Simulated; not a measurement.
# Sn4Zn4Ba2, PBE: a self-consistent calculation at fixed positions

Program: an electronic-structure code (development build), plane waves with its own PAW datasets. The cell is strained, with displaced atoms. It was generated, and needn't be a real material.

## Input

Lengths are in Å, energies in eV and positions fractional. Keys for the starting density, mixing and convergence are left out.

```yaml
crystal:
  lattice:
    - [4.880677, -0.030736, 0.018782]
    - [-0.030736, 4.826714, -0.017478]
    - [0.045374, -0.042223, 11.640338]
  atoms:
    - { symbol: Sn, position: [0.992063, 0.50306, 0.868224] }
    - { symbol: Sn, position: [0.501506, 0.005479, 0.134315] }
    - { symbol: Zn, position: [0.006028, 0.500919, 0.609705] }
    - { symbol: Zn, position: [0.507379, 0.011409, 0.389581] }
    - { symbol: Ba, position: [0.993926, 0.502064, 0.243418] }
    - { symbol: Ba, position: [0.488768, 0.99672, 0.753317] }
    - { symbol: Sn, position: [0.990208, 0.004733, 0.501653] }
    - { symbol: Sn, position: [0.489231, 0.5056, 0.496132] }
    - { symbol: Zn, position: [0.005449, 0.992818, 0.00013] }
    - { symbol: Zn, position: [0.490756, 0.496188, 0.000348] }
kpoints:
  mp_grid: { grid: [4, 4, 2], shift: [0.0, 0.0, 0.5] }
magnetization:
  spin_polarized: false
scf:
  occupations: { method: fermi_dirac }
  lower_state_search: "off"
hamiltonian:
  pseudopotentials: { kind: paw }
  xc: pbe
basis:
  ecutwfc: 420
```

## Result

- Free energy: -49275.9765 eV per cell, -4927.5977 eV per atom (its zero depends on the PAW datasets)
- Energy extrapolated to zero smearing: -49275.9281 eV per cell
- Valence electrons: 124
- k-points at the start of the run: 16
- Spin: not polarised

Electrons near each atom are the smooth valence density's integral over a sphere (radii in Å: Sn 1.40, Zn 1.40, Ba 1.40). The spheres may overlap, only waves up to 11 Å⁻¹ are summed, and the values aren't ionic charges.

| Atom | Electrons |
|---|---|
| Sn 1 | 12.22 |
| Sn 2 | 12.22 |
| Zn 3 | 11.24 |
| Zn 4 | 11.25 |
| Ba 5 | 7.36 |
| Ba 6 | 7.36 |
| Sn 7 | 12.28 |
| Sn 8 | 12.28 |
| Zn 9 | 11.06 |
| Zn 10 | 11.06 |

Long-wave Fourier components of the smooth valence density, as its integral over the cell times exp(-iG·r), in electrons:

| h k l | d, Å | Re | Im |
|---|---|---|---|
| 0 0 1 | 11.640 | -2.87 | -0.40 |
| 0 0 2 | 5.820 | 32.4 | 0.02 |
| 1 0 0 | 4.880 | 0.02 | -0.47 |
| 0 1 0 | 4.826 | -0.04 | -0.36 |
| 1 0 1 | 4.513 | 1.05 | 17.0 |
| 1 0 -1 | 4.488 | -0.62 | -18.0 |
| 0 1 -1 | 4.470 | 0.74 | 17.3 |
| 0 1 1 | 4.447 | -1.17 | -16.1 |
| 0 0 3 | 3.880 | -8.26 | -0.08 |
| 1 0 2 | 3.754 | -0.68 | -1.25 |
| 0 1 -2 | 3.728 | -0.58 | 0.82 |
| 1 0 -2 | 3.725 | 1.51 | -0.34 |
| 0 1 2 | 3.702 | -0.21 | -0.79 |
| 1 -1 0 | 3.454 | -8.51 | 0.14 |

This state isn't known to be the ground state.
